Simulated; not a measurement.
# Al4Ti2I2, r2SCAN: a self-consistent calculation at fixed positions

Program: an electronic-structure code (development build), plane waves with its own PAW datasets. The cell is a known structure type with other elements put in, at an estimated volume. It was generated, and needn't be a real material.

## Input

Lengths are in Å, energies in eV and positions fractional. Keys for the starting density, mixing and convergence are left out.

```yaml
crystal:
  lattice:
    - [4.65504, 0.0, 0.0]
    - [2.32752, -5.375127, 0.0]
    - [0.0, 0.0, -8.266035]
  atoms:
    - { symbol: Al, position: [0.35577, 0.28846, 0.9444] }
    - { symbol: Al, position: [0.64423, 0.71154, 0.4444] }
    - { symbol: Al, position: [0.64423, 0.71154, 0.0556] }
    - { symbol: Al, position: [0.35577, 0.28846, 0.5556] }
    - { symbol: Ti, position: [0.78008, 0.43984, 0.75] }
    - { symbol: Ti, position: [0.21992, 0.56016, 0.25] }
    - { symbol: I, position: [0.0651, 0.8698, 0.75] }
    - { symbol: I, position: [0.9349, 0.1302, 0.25] }
kpoints:
  mp_grid: { grid: [4, 4, 2], shift: [0.0, 0.5, 0.5] }
magnetization:
  spin_polarized: false
scf:
  occupations: { method: cold, width: 0.0357 }
  lower_state_search: "off"
hamiltonian:
  pseudopotentials: { kind: paw }
  xc: r2scan
basis:
  ecutwfc: 500
```

## Result

- Free energy: -22222.4088 eV per cell, -2777.8011 eV per atom (its zero depends on the PAW datasets)
- Energy extrapolated to zero smearing: -22222.4080 eV per cell
- Valence electrons: 70
- k-points at the start of the run: 6
- Spin: not polarised

Electrons near each atom are the smooth valence density's integral over a sphere (radii in Å: Al 1.40, Ti 1.40, I 1.40). The spheres may overlap, only waves up to 11 Å⁻¹ are summed, and the values aren't ionic charges.

| Atom | Electrons |
|---|---|
| Al 1 | 1.78 |
| Al 2 | 1.78 |
| Al 3 | 1.78 |
| Al 4 | 1.78 |
| Ti 5 | 10.56 |
| Ti 6 | 10.56 |
| I 7 | 15.03 |
| I 8 | 15.03 |

Long-wave Fourier components of the smooth valence density, as its integral over the cell times exp(-iG·r), in electrons:

| h k l | d, Å | Re | Im |
|---|---|---|---|
| 0 1 0 | 5.375 | -0.96 | 0.00 |
| 0 1 1 | 4.506 | -10.4 | 0.00 |
| 0 1 -1 | 4.506 | 10.4 | 0.00 |
| 1 0 0 | 4.272 | 23.8 | 0.00 |
| 1 1 0 | 4.272 | 23.8 | 0.00 |
| 0 0 2 | 4.133 | -39.1 | 0.00 |
| 1 0 1 | 3.795 | -5.94 | 0.00 |
| 1 0 -1 | 3.795 | 5.94 | 0.00 |
| 1 1 1 | 3.795 | 5.94 | 0.00 |
| 1 1 -1 | 3.795 | -5.94 | 0.00 |
| 0 1 2 | 3.276 | -1.09 | 0.00 |
| 0 1 -2 | 3.276 | -1.09 | 0.00 |
| 1 0 2 | 2.970 | -21.7 | 0.00 |
| 1 0 -2 | 2.970 | -21.7 | 0.00 |

This state isn't known to be the ground state.
